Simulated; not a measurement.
# F6CrSn, a composed functional: a self-consistent calculation at fixed positions

Program: an electronic-structure code (development build), plane waves with its own PAW datasets. The cell is a known structure type with other elements put in, at an estimated volume. It was generated, and needn't be a real material.

## Input

Lengths are in Å, energies in eV and positions fractional. Keys for the starting density, mixing and convergence are left out.

```yaml
crystal:
  lattice:
    - [5.287294, 0.0, 0.0]
    - [-2.643647, 4.578932, 0.0]
    - [0.0, -3.052618, 4.712327]
  atoms:
    - { symbol: F, position: [0.421, 0.23, 0.249] }
    - { symbol: F, position: [0.019, 0.44, 0.249] }
    - { symbol: F, position: [0.809, 0.828, 0.249] }
    - { symbol: F, position: [0.579, 0.77, 0.751] }
    - { symbol: F, position: [0.981, 0.56, 0.751] }
    - { symbol: F, position: [0.191, 0.172, 0.751] }
    - { symbol: Cr, position: [0.5, 0.0, 0.5] }
    - { symbol: Sn, position: [0.0, 0.0, 0.0] }
kpoints:
  mp_grid: { grid: [4, 5, 4], shift: [0.5, 0.5, 0.5] }
magnetization:
  spin_polarized: false
scf:
  occupations: { method: methfessel_paxton, width: 0.1861 }
  lower_state_search: "off"
hamiltonian:
  pseudopotentials: { kind: paw }
  xc: { exchange: r2scan, correlation: pbesol }
basis:
  ecutwfc: 500
```

## Result

- Free energy: -14301.2521 eV per cell, -1787.6565 eV per atom (its zero depends on the PAW datasets)
- Energy extrapolated to zero smearing: -14301.2521 eV per cell
- Valence electrons: 70
- k-points at the start of the run: 40
- Spin: not polarised

Electrons near each atom are the smooth valence density's integral over a sphere (radii in Å: F 0.96, Cr 1.40, Sn 1.40). The spheres may overlap, only waves up to 11 Å⁻¹ are summed, and the values aren't ionic charges.

| Atom | Electrons |
|---|---|
| F 1 | 6.73 |
| F 2 | 6.73 |
| F 3 | 6.73 |
| F 4 | 6.73 |
| F 5 | 6.73 |
| F 6 | 6.73 |
| Cr 7 | 12.35 |
| Sn 8 | 12.54 |

Long-wave Fourier components of the smooth valence density, as its integral over the cell times exp(-iG·r), in electrons:

| h k l | d, Å | Re | Im |
|---|---|---|---|
| 0 0 1 | 4.712 | -0.62 | 0.00 |
| 0 1 -1 | 4.356 | 5.14 | 0.00 |
| 1 0 0 | 4.356 | 5.14 | 0.00 |
| 1 -1 0 | 4.356 | 5.14 | 0.00 |
| 0 1 0 | 3.843 | 15.7 | 0.00 |
| 1 -1 1 | 3.843 | 15.7 | 0.00 |
| 1 0 -1 | 3.843 | 15.7 | 0.00 |
| 0 1 -2 | 2.798 | 20.1 | 0.00 |
| 1 0 1 | 2.798 | 20.1 | 0.00 |
| 1 -1 -1 | 2.798 | 20.1 | 0.00 |
| 1 1 -1 | 2.644 | 2.13 | 0.00 |
| 1 -2 1 | 2.644 | 2.13 | 0.00 |
| 2 -1 0 | 2.644 | 2.13 | 0.00 |
| 0 1 1 | 2.406 | -6.07 | 0.00 |

This state isn't known to be the ground state.
